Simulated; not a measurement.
# Os2P4, HSE06: a self-consistent calculation at fixed positions

Program: an electronic-structure code (development build), plane waves with its own PAW datasets. The cell is strained, with displaced atoms. It was generated, and needn't be a real material.

## Input

Lengths are in Å, energies in eV and positions fractional. Keys for the starting density, mixing and convergence are left out.

```yaml
crystal:
  lattice:
    - [5.171579, 0.014373, 0.039498]
    - [0.016604, 5.997684, -0.140564]
    - [0.022561, -0.069498, 2.872441]
  atoms:
    - { symbol: Os, position: [0.064299, 0.986723, 0.996507], spin: 2.0 }
    - { symbol: Os, position: [0.513478, 0.468625, 0.528553], spin: 2.0 }
    - { symbol: P, position: [0.134038, 0.396875, 0.958633] }
    - { symbol: P, position: [0.821568, 0.631821, 0.933334] }
    - { symbol: P, position: [0.660111, 0.070951, 0.472749] }
    - { symbol: P, position: [0.318652, 0.87653, 0.553497] }
kpoints:
  mp_grid: { grid: [2, 2, 4], shift: [0, 0, 0] }
magnetization:
  spin_polarized: true
scf:
  occupations: { method: fermi_dirac }
hamiltonian:
  pseudopotentials: { kind: paw }
  xc: hse06
basis:
  ecutwfc: 420
```

## Result

The hybrid ran on the mesh above. Its free energy and density were then corrected to a 4×3×6 mesh, by adding the change that a PBE run showed between the two meshes.

- Free energy: -25795.6909 eV per cell, -4299.2818 eV per atom (its zero depends on the PAW datasets)
- Valence electrons: 52
- k-points at the start of the run: 12
- Spin: collinear, with every site's spin moment under 0.01 μB

Electrons near each atom are the smooth valence density's integral over a sphere (radii in Å: Os 1.40, P 1.39). The spheres may overlap, only waves up to 11 Å⁻¹ are summed, and the values aren't ionic charges.

| Atom | Electrons |
|---|---|
| Os 1 | 15.72 |
| Os 2 | 15.16 |
| P 3 | 4.90 |
| P 4 | 5.16 |
| P 5 | 4.75 |
| P 6 | 6.29 |

Long-wave Fourier components of the smooth valence density, as the integral over the cell of the density times exp(-iG·r), in electrons:

| h k l | d, Å | Re | Im |
|---|---|---|---|
| 0 1 0 | 5.992 | 0.74 | -0.03 |
| 1 0 0 | 5.171 | -0.54 | -3.81 |
| 1 1 0 | 3.927 | 17.5 | -2.53 |
| 1 -1 0 | 3.903 | 16.8 | -7.94 |
| 0 2 0 | 2.996 | 18.6 | 5.34 |
| 0 0 1 | 2.870 | 0.08 | 3.16 |
| 0 1 -1 | 2.638 | 12.0 | 3.67 |
| 1 2 0 | 2.599 | 3.65 | -3.58 |
| 1 -2 0 | 2.586 | -4.16 | -0.77 |
| 2 0 0 | 2.586 | 10.6 | -7.26 |
| 0 1 1 | 2.542 | 11.1 | 0.29 |
| 1 0 1 | 2.526 | 16.7 | -4.34 |
| 1 0 -1 | 2.493 | 15.8 | -2.53 |
| 2 1 0 | 2.379 | -3.83 | -5.27 |

This state isn't known to be the ground state.
